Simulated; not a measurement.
# PrGa4Mo2, PBE: a self-consistent calculation at fixed positions

Program: an electronic-structure code (development build), plane waves with its own PAW datasets. The cell is a known structure type with other elements put in, then strained and with its atoms displaced. It was generated, and needn't be a real material.

## Input

Lengths are in Å, energies in eV and positions fractional. Keys for the starting density, mixing and convergence are left out.

```yaml
crystal:
  lattice:
    - [-3.532267, 3.486174, 2.923297]
    - [3.376379, -3.416036, 2.646658]
    - [3.532272, 3.416041, -2.837453]
  atoms:
    - { symbol: Pr, position: [0.014387, 0.007646, 0.012576] }
    - { symbol: Ga, position: [0.266929, 0.303945, 0.64356] }
    - { symbol: Ga, position: [0.353468, 0.740769, 0.02414] }
    - { symbol: Ga, position: [0.720452, 0.731943, 0.440321] }
    - { symbol: Ga, position: [0.613746, 0.282436, 0.906109] }
    - { symbol: Mo, position: [0.712202, 0.201561, 0.467086] }
    - { symbol: Mo, position: [0.265835, 0.766972, 0.528361] }
kpoints:
  mp_grid: { grid: [4, 4, 4], shift: [0.0, 0.0, 0.0] }
magnetization:
  spin_polarized: false
scf:
  occupations: { method: fermi_dirac }
  lower_state_search: "off"
hamiltonian:
  pseudopotentials: { kind: paw }
  xc: pbe
basis:
  ecutwfc: 420
```

## Result

- Free energy: -31978.0840 eV per cell, -4568.2977 eV per atom (its zero depends on the PAW datasets)
- Energy extrapolated to zero smearing: -31977.8210 eV per cell
- Valence electrons: 93
- k-points at the start of the run: 36
- Spin: not polarised

Electrons near each atom are the smooth valence density's integral over a sphere (radii in Å: Pr 1.40, Ga 1.40, Mo 1.40). The spheres may overlap, only waves up to 11 Å⁻¹ are summed, and the values aren't ionic charges.

| Atom | Electrons |
|---|---|
| Pr 1 | 10.42 |
| Ga 2 | 12.38 |
| Ga 3 | 12.27 |
| Ga 4 | 12.17 |
| Ga 5 | 12.38 |
| Mo 6 | 12.66 |
| Mo 7 | 12.58 |

Long-wave Fourier components of the smooth valence density, as its integral over the cell times exp(-iG·r), in electrons:

| h k l | d, Å | Re | Im |
|---|---|---|---|
| 0 0 1 | 4.882 | -9.55 | 8.16 |
| 1 -1 0 | 4.877 | -4.88 | 1.15 |
| 1 0 -1 | 4.453 | -9.70 | -2.23 |
| 1 0 0 | 4.385 | -12.9 | -2.64 |
| 0 1 -1 | 4.279 | -10.2 | 1.93 |
| 0 1 0 | 4.218 | 4.93 | 0.76 |
| 1 -1 -1 | 3.450 | -6.68 | -5.79 |
| 1 -1 1 | 3.450 | 1.94 | -1.62 |
| 1 1 -1 | 2.781 | 24.3 | -2.46 |
| 2 -1 -1 | 2.770 | 13.8 | -3.42 |
| 2 -1 0 | 2.753 | 22.1 | 3.98 |
| 1 0 -2 | 2.745 | 20.8 | 8.89 |
| 0 1 -2 | 2.702 | 4.29 | 12.7 |
| 1 0 1 | 2.697 | 6.60 | -7.97 |

This state isn't known to be the ground state.
